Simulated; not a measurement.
# Sr3Ru2Te7, PBE: a self-consistent calculation at fixed positions

Program: an electronic-structure code (development build), plane waves with its own PAW datasets. The cell is a known structure type with other elements put in, at an estimated volume. It was generated, and needn't be a real material.

## Input

Lengths are in Å, energies in eV and positions fractional. Keys for the starting density, mixing and convergence are left out.

```yaml
crystal:
  lattice:
    - [0.0, 4.959152, 0.0]
    - [4.959152, 0.0, 0.0]
    - [2.479576, 2.479576, -13.099311]
  atoms:
    - { symbol: Sr, position: [0.5, 0.5, 0.0] }
    - { symbol: Sr, position: [0.3144, 0.3144, 0.3712] }
    - { symbol: Sr, position: [0.6856, 0.6856, 0.6288] }
    - { symbol: Ru, position: [0.0972, 0.0972, 0.8056] }
    - { symbol: Ru, position: [0.9028, 0.9028, 0.1944] }
    - { symbol: Te, position: [0.0, 0.0, 0.0] }
    - { symbol: Te, position: [0.1952, 0.1952, 0.6096] }
    - { symbol: Te, position: [0.8048, 0.8048, 0.3904] }
    - { symbol: Te, position: [0.5961, 0.0961, 0.8078] }
    - { symbol: Te, position: [0.0961, 0.5961, 0.8078] }
    - { symbol: Te, position: [0.4039, 0.9039, 0.1922] }
    - { symbol: Te, position: [0.9039, 0.4039, 0.1922] }
kpoints:
  mp_grid: { grid: [4, 4, 2], shift: [0.5, 0.5, 0.0] }
magnetization:
  spin_polarized: false
scf:
  occupations: { method: gaussian, width: 0.0262 }
  lower_state_search: "off"
hamiltonian:
  pseudopotentials: { kind: paw }
  xc: pbe
basis:
  ecutwfc: 420
```

## Result

- Free energy: -71253.4513 eV per cell, -5937.7876 eV per atom (its zero depends on the PAW datasets)
- Energy extrapolated to zero smearing: -71253.4490 eV per cell
- Valence electrons: 174
- k-points at the start of the run: 12
- Spin: not polarised

Electrons near each atom are the smooth valence density's integral over a sphere (radii in Å: Sr 1.40, Ru 1.40, Te 1.40). The spheres may overlap, only waves up to 11 Å⁻¹ are summed, and the values aren't ionic charges.

| Atom | Electrons |
|---|---|
| Sr 1 | 8.02 |
| Sr 2 | 8.03 |
| Sr 3 | 8.03 |
| Ru 4 | 15.77 |
| Ru 5 | 15.77 |
| Te 6 | 14.31 |
| Te 7 | 14.24 |
| Te 8 | 14.24 |
| Te 9 | 14.34 |
| Te 10 | 14.34 |
| Te 11 | 14.34 |
| Te 12 | 14.34 |

Long-wave Fourier components of the smooth valence density, as its integral over the cell times exp(-iG·r), in electrons:

| h k l | d, Å | Re | Im |
|---|---|---|---|
| 0 0 1 | 13.099 | 20.6 | 0.00 |
| 0 0 2 | 6.550 | -37.0 | 0.00 |
| 0 1 0 | 4.873 | 30.3 | 0.00 |
| 0 1 1 | 4.873 | 30.3 | 0.00 |
| 1 0 0 | 4.873 | 30.3 | 0.00 |
| 1 0 1 | 4.873 | 30.3 | 0.00 |
| 0 0 3 | 4.366 | -24.6 | 0.00 |
| 0 1 2 | 4.312 | -9.49 | 0.00 |
| 0 1 -1 | 4.312 | -9.50 | 0.00 |
| 1 0 2 | 4.312 | -9.49 | 0.00 |
| 1 0 -1 | 4.312 | -9.50 | 0.00 |
| 0 1 3 | 3.602 | -5.41 | 0.00 |
| 0 1 -2 | 3.602 | -5.41 | 0.00 |
| 1 0 3 | 3.602 | -5.41 | 0.00 |

This state isn't known to be the ground state.
